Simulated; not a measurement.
# Co2NiC6N6, a composed functional: a self-consistent calculation at fixed positions

Program: an electronic-structure code (development build), plane waves with its own PAW datasets. The cell is a slab in vacuum. It was generated, and needn't be a real material.

## Input

Lengths are in Å, energies in eV and positions fractional. Keys for the starting density, mixing and convergence are left out.

```yaml
crystal:
  lattice:
    - [7.048981, 0.0, 0.0]
    - [0.142516, -6.815869, 0.0]
    - [0.0, 0.0, 20.2731128]
  atoms:
    - { symbol: Co, position: [0.898587, 0.052622, 0.57897874], spin: 3.0 }
    - { symbol: Co, position: [0.413524, 0.09209, 0.45777076], spin: -3.0 }
    - { symbol: Ni, position: [0.413336, 0.563013, 0.58072546], spin: 0.13 }
    - { symbol: C, position: [0.613883, 0.731523, 0.57451379] }
    - { symbol: C, position: [0.222742, 0.753278, 0.57491895] }
    - { symbol: C, position: [0.222214, 0.386638, 0.5790678] }
    - { symbol: C, position: [0.607465, 0.383409, 0.57229542] }
    - { symbol: C, position: [0.421664, 0.580805, 0.47804839] }
    - { symbol: C, position: [0.911455, 0.110321, 0.41927454] }
    - { symbol: "N", position: [0.728667, 0.889887, 0.57788304] }
    - { symbol: "N", position: [0.095636, 0.871045, 0.57554049] }
    - { symbol: "N", position: [0.10571, 0.256962, 0.57086856] }
    - { symbol: "N", position: [0.735742, 0.254944, 0.58058811] }
    - { symbol: "N", position: [0.408842, 0.595636, 0.42355824] }
    - { symbol: "N", position: [0.921136, 0.082783, 0.47910395] }
kpoints:
  mp_grid: { grid: [3, 3, 1], shift: [0.5, 0.5, 0.0] }
magnetization:
  spin_polarized: true
scf:
  occupations: { method: methfessel_paxton, width: 0.2003 }
  lower_state_search: "off"
hamiltonian:
  pseudopotentials: { kind: paw }
  xc: { exchange: { pbe: 0.19, rpw86: 0.81 }, correlation: pbesol }
efield:
  axis: 3
  dipole_correction: true
  amplitude: -0.156
basis:
  ecutwfc: 420
```

## Result

- Free energy: -20017.3538 eV per cell, -1334.4903 eV per atom (its zero depends on the PAW datasets)
- Valence electrons: 106
- Spin: collinear
- Total spin moment of the cell: about -0.8 μB

Electrons near each atom are the smooth valence density's integral over a sphere (radii in Å: Co 1.39, Ni 1.38, C 1.06, N 1.02). The spheres may overlap, only waves up to 11 Å⁻¹ are summed, and the values aren't ionic charges. The spin moments are the program's own, from other spheres that don't overlap.

| Atom | Electrons | Spin moment, μB |
|---|---|---|
| Co 1 | 18.16 | 0.63 |
| Co 2 | 15.49 | -2.12 |
| Ni 3 | 18.91 | 0.25 |
| C 4 | 3.96 | 0.00 |
| C 5 | 4.54 | 0.00 |
| C 6 | 4.41 | 0.00 |
| C 7 | 4.32 | 0.00 |
| C 8 | 4.76 | 0.04 |
| C 9 | 4.17 | 0.01 |
| N 10 | 5.15 | 0.01 |
| N 11 | 5.34 | 0.00 |
| N 12 | 5.16 | 0.01 |
| N 13 | 5.23 | 0.00 |
| N 14 | 5.35 | 0.01 |
| N 15 | 5.17 | 0.05 |

Long-wave Fourier components of the smooth valence density, as its integral over the cell times exp(-iG·r), in electrons:

| h k l | d, Å | Re | Im |
|---|---|---|---|
| 0 0 1 | 20.273 | -94.9 | 23.2 |
| 0 0 2 | 10.137 | 65.2 | -38.8 |
| 1 0 0 | 7.047 | -12.7 | -6.19 |
| 0 1 0 | 6.816 | 12.9 | -7.88 |
| 0 0 3 | 6.758 | -25.8 | 42.2 |
| 1 0 1 | 6.657 | 8.82 | 9.70 |
| 1 0 -1 | 6.657 | 15.2 | 2.46 |
| 0 1 1 | 6.460 | -15.1 | 4.65 |
| 0 1 -1 | 6.460 | -9.92 | 10.7 |
| 1 0 2 | 5.786 | -4.26 | -12.7 |
| 1 0 -2 | 5.786 | -16.1 | 1.28 |
| 0 1 2 | 5.656 | 16.1 | -1.42 |
| 0 1 -2 | 5.656 | 6.65 | -12.7 |
| 0 0 4 | 5.068 | -12.3 | -32.7 |

A later search on this cell and these settings reached a state 3.3 meV per atom lower, so the state above isn't the ground state.
